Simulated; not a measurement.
# WS2Rb, r2SCAN0: a self-consistent calculation at fixed positions

Program: an electronic-structure code (development build), plane waves with its own PAW datasets. The cell is a known structure type with other elements put in, then strained and with its atoms displaced. It was generated, and needn't be a real material.

## Input

Lengths are in Å, energies in eV and positions fractional. Keys for the starting density, mixing and convergence are left out.

```yaml
crystal:
  lattice:
    - [1.973178, 3.512803, 0.073279]
    - [-1.987598, 3.521129, 0.06969]
    - [0.011413, -2.192694, 7.360485]
  atoms:
    - { symbol: W, position: [0.587063, 0.419876, 0.507646], spin: 1.0 }
    - { symbol: S, position: [0.233189, 0.24535, 0.676527], spin: 0.0 }
    - { symbol: S, position: [0.751446, 0.76967, 0.294954], spin: 0.0 }
    - { symbol: Rb, position: [0.055467, 0.963064, 0.985674], spin: 0.0 }
kpoints:
  mp_grid: { grid: [5, 5, 3], shift: [0, 0, 0] }
magnetization:
  spin_polarized: true
scf:
  occupations: { method: fermi_dirac }
hamiltonian:
  pseudopotentials: { kind: paw }
  xc: r2scan0
basis:
  ecutwfc: 500
```

## Result

- Free energy: -15484.1375 eV per cell, -3871.0344 eV per atom (its zero depends on the PAW datasets)
- Energy extrapolated to zero smearing: -15484.1375 eV per cell
- Valence electrons: 35
- k-points at the start of the run: 38
- Spin: collinear
- Total spin moment of the cell: about 3.0 μB

Electrons near each atom are the smooth valence density's integral over a sphere (radii in Å: W 1.40, S 1.32, Rb 1.40). The spheres may overlap, only waves up to 11 Å⁻¹ are summed, and the values aren't ionic charges. The spin moments are the program's own, from other spheres that don't overlap.

| Atom | Electrons | Spin moment, μB |
|---|---|---|
| W 1 | 11.99 | 1.88 |
| S 2 | 5.44 | -0.01 |
| S 3 | 5.31 | 0.01 |
| Rb 4 | 7.49 | 0.00 |

Long-wave Fourier components of the smooth valence density, as its integral over the cell times exp(-iG·r), in electrons:

| h k l | d, Å | Re | Im |
|---|---|---|---|
| 0 0 1 | 7.404 | -8.58 | 0.89 |
| 0 0 2 | 3.702 | 8.65 | -0.86 |
| 1 1 -1 | 3.450 | -2.01 | -1.19 |
| 0 1 0 | 3.425 | -1.97 | -2.90 |
| 1 0 0 | 3.415 | -2.08 | 2.66 |
| 1 1 0 | 3.391 | 6.60 | -0.93 |
| 0 1 -1 | 3.284 | 5.51 | 5.70 |
| 1 0 -1 | 3.270 | 5.35 | -5.58 |
| 0 1 1 | 2.959 | 15.0 | 4.65 |
| 1 0 1 | 2.956 | 14.5 | -4.44 |
| 1 1 -2 | 2.917 | 14.9 | -1.52 |
| 1 1 1 | 2.813 | -0.72 | 0.74 |
| 0 1 -2 | 2.704 | 0.91 | -4.12 |
| 1 0 -2 | 2.694 | -0.02 | 0.71 |

This state isn't known to be the ground state.
